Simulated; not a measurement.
# Ge4Hf2, HSE06: a self-consistent calculation at fixed positions

Program: an electronic-structure code (development build), plane waves with its own PAW datasets. The cell is a known structure type with other elements put in, then strained and with its atoms displaced. It was generated, and needn't be a real material.

## Input

Lengths are in Å, energies in eV and positions fractional. Keys for the starting density, mixing and convergence are left out.

```yaml
crystal:
  lattice:
    - [3.834155, -0.086498, 0.020598]
    - [2.088685, -7.490187, -0.135357]
    - [-0.020424, -0.072798, -3.79448]
  atoms:
    - { symbol: Ge, position: [0.397463, 0.126765, 0.795719] }
    - { symbol: Ge, position: [0.565135, 0.877475, 0.227782] }
    - { symbol: Hf, position: [0.114237, 0.785879, 0.785328] }
    - { symbol: Hf, position: [0.899047, 0.213427, 0.268809] }
    - { symbol: Ge, position: [0.74343, 0.509448, 0.756761] }
    - { symbol: Ge, position: [0.225043, 0.488408, 0.223056] }
kpoints:
  mp_grid: { grid: [3, 2, 3], shift: [0, 0, 0] }
magnetization:
  spin_polarized: false
scf:
  occupations: { method: cold, width: 0.0297 }
hamiltonian:
  pseudopotentials: { kind: paw }
  xc: hse06
basis:
  ecutwfc: 420
```

## Result

The hybrid ran on the mesh above. Its free energy and density were then corrected to a 5×3×5 mesh, by adding the change that a PBE run showed between the two meshes.

- Free energy: -48629.0091 eV per cell, -8104.8348 eV per atom (its zero depends on the PAW datasets)
- Valence electrons: 108
- k-points at the start of the run: 10
- Spin: not polarised

Electrons near each atom are the smooth valence density's integral over a sphere (radii in Å: Ge 1.40, Hf 1.40). The spheres may overlap, only waves up to 11 Å⁻¹ are summed, and the values aren't ionic charges.

| Atom | Electrons |
|---|---|
| Ge 1 | 13.20 |
| Ge 2 | 13.20 |
| Hf 3 | 24.03 |
| Hf 4 | 24.02 |
| Ge 5 | 13.12 |
| Ge 6 | 13.14 |

Long-wave Fourier components of the smooth valence density, as its integral over the cell times exp(-iG·r), in electrons:

| h k l | d, Å | Re | Im |
|---|---|---|---|
| 0 1 0 | 7.437 | 3.30 | -0.40 |
| 0 0 1 | 3.792 | 8.96 | -0.56 |
| 1 1 0 | 3.752 | 7.44 | -3.73 |
| 0 2 0 | 3.719 | -13.9 | 0.13 |
| 1 0 0 | 3.669 | 13.2 | -3.34 |
| 0 1 1 | 3.433 | -21.8 | 4.31 |
| 0 1 -1 | 3.326 | 24.0 | 5.64 |
| 1 2 0 | 3.101 | -21.4 | 0.09 |
| 1 -1 0 | 2.966 | -19.7 | 0.05 |
| 0 2 1 | 2.708 | 6.66 | 1.10 |
| 1 1 -1 | 2.670 | 3.57 | 2.11 |
| 1 0 -1 | 2.665 | -12.3 | -4.03 |
| 1 1 1 | 2.664 | -8.78 | 6.55 |
| 1 0 1 | 2.609 | 8.52 | -7.01 |

This state isn't known to be the ground state.
